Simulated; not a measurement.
# S4Cu2Sc2, PBE with spin-orbit coupling: a self-consistent calculation at fixed positions

Program: an electronic-structure code (development build), plane waves with its own PAW datasets. The cell is strained, with displaced atoms. It was generated, and needn't be a real material.

## Input

Lengths are in Å, energies in eV and positions fractional. Keys for the starting density, mixing and convergence are left out.

```yaml
crystal:
  lattice:
    - [5.751461, 3.456279, -0.133746]
    - [-1.888551, 3.406738, -0.019215]
    - [-0.093538, -0.090246, 6.031088]
  atoms:
    - { symbol: S, position: [0.155806, 0.50431, 0.781708] }
    - { symbol: S, position: [0.639596, 0.068469, 0.759147] }
    - { symbol: S, position: [0.336083, 0.027057, 0.265277] }
    - { symbol: S, position: [0.839043, 0.498859, 0.242549] }
    - { symbol: Cu, position: [0.148952, 0.500074, 0.374532], spin: 1, spin_axis: [-0.01551, -0.01496, 0.99977] }
    - { symbol: Cu, position: [0.659547, 0.007696, 0.444378], spin: 1, spin_axis: [-0.01551, -0.01496, 0.99977] }
    - { symbol: Sc, position: [0.002963, 0.994497, 0.985207] }
    - { symbol: Sc, position: [0.489458, 0.464278, 0.981671] }
kpoints:
  mp_grid: { grid: [3, 5, 3], shift: [0.0, 0.5, 0.0] }
magnetization:
  noncollinear: true
  spin_orbit: true
scf:
  occupations: { method: cold, width: 0.0687 }
hamiltonian:
  pseudopotentials: { kind: paw_fr }
  xc: pbe
basis:
  ecutwfc: 420
```

## Result

- Free energy: -21140.0407 eV per cell, -2642.5051 eV per atom (its zero depends on the PAW datasets)
- Energy extrapolated to zero smearing: -21140.0407 eV per cell
- Valence electrons: 84
- k-points at the start of the run: 45
- Spin: spinor wavefunctions, with every site's spin moment under 0.01 μB

Electrons near each atom are the smooth valence density's integral over a sphere (radii in Å: S 1.32, Cu 1.40, Sc 1.40). The spheres may overlap, only waves up to 11 Å⁻¹ are summed, and the values aren't ionic charges.

| Atom | Electrons |
|---|---|
| S 1 | 5.44 |
| S 2 | 5.81 |
| S 3 | 5.42 |
| S 4 | 5.44 |
| Cu 5 | 18.64 |
| Cu 6 | 18.86 |
| Sc 7 | 9.48 |
| Sc 8 | 9.61 |

Long-wave Fourier components of the smooth valence density, as the integral over the cell of the density times exp(-iG·r), in electrons:

| h k l | d, Å | Re | Im |
|---|---|---|---|
| 1 0 0 | 6.702 | 0.66 | -0.51 |
| 0 0 1 | 6.027 | -9.63 | -16.6 |
| 1 0 -1 | 4.575 | 6.63 | 0.19 |
| 1 0 1 | 4.394 | -2.37 | -9.02 |
| 0 1 0 | 3.893 | -0.30 | -4.39 |
| 1 1 0 | 3.418 | -9.57 | 28.4 |
| 2 0 0 | 3.351 | -1.97 | -28.1 |
| 1 -1 0 | 3.317 | -11.8 | 21.4 |
| 0 1 -1 | 3.284 | -4.86 | -5.89 |
| 0 1 1 | 3.256 | -3.66 | 4.63 |
| 0 0 2 | 3.014 | 13.1 | 28.1 |
| 1 1 -1 | 3.010 | 21.5 | -28.4 |
| 2 0 -1 | 2.981 | 25.6 | 14.6 |
| 1 1 1 | 2.937 | 28.1 | -6.56 |

This state isn't known to be the ground state.
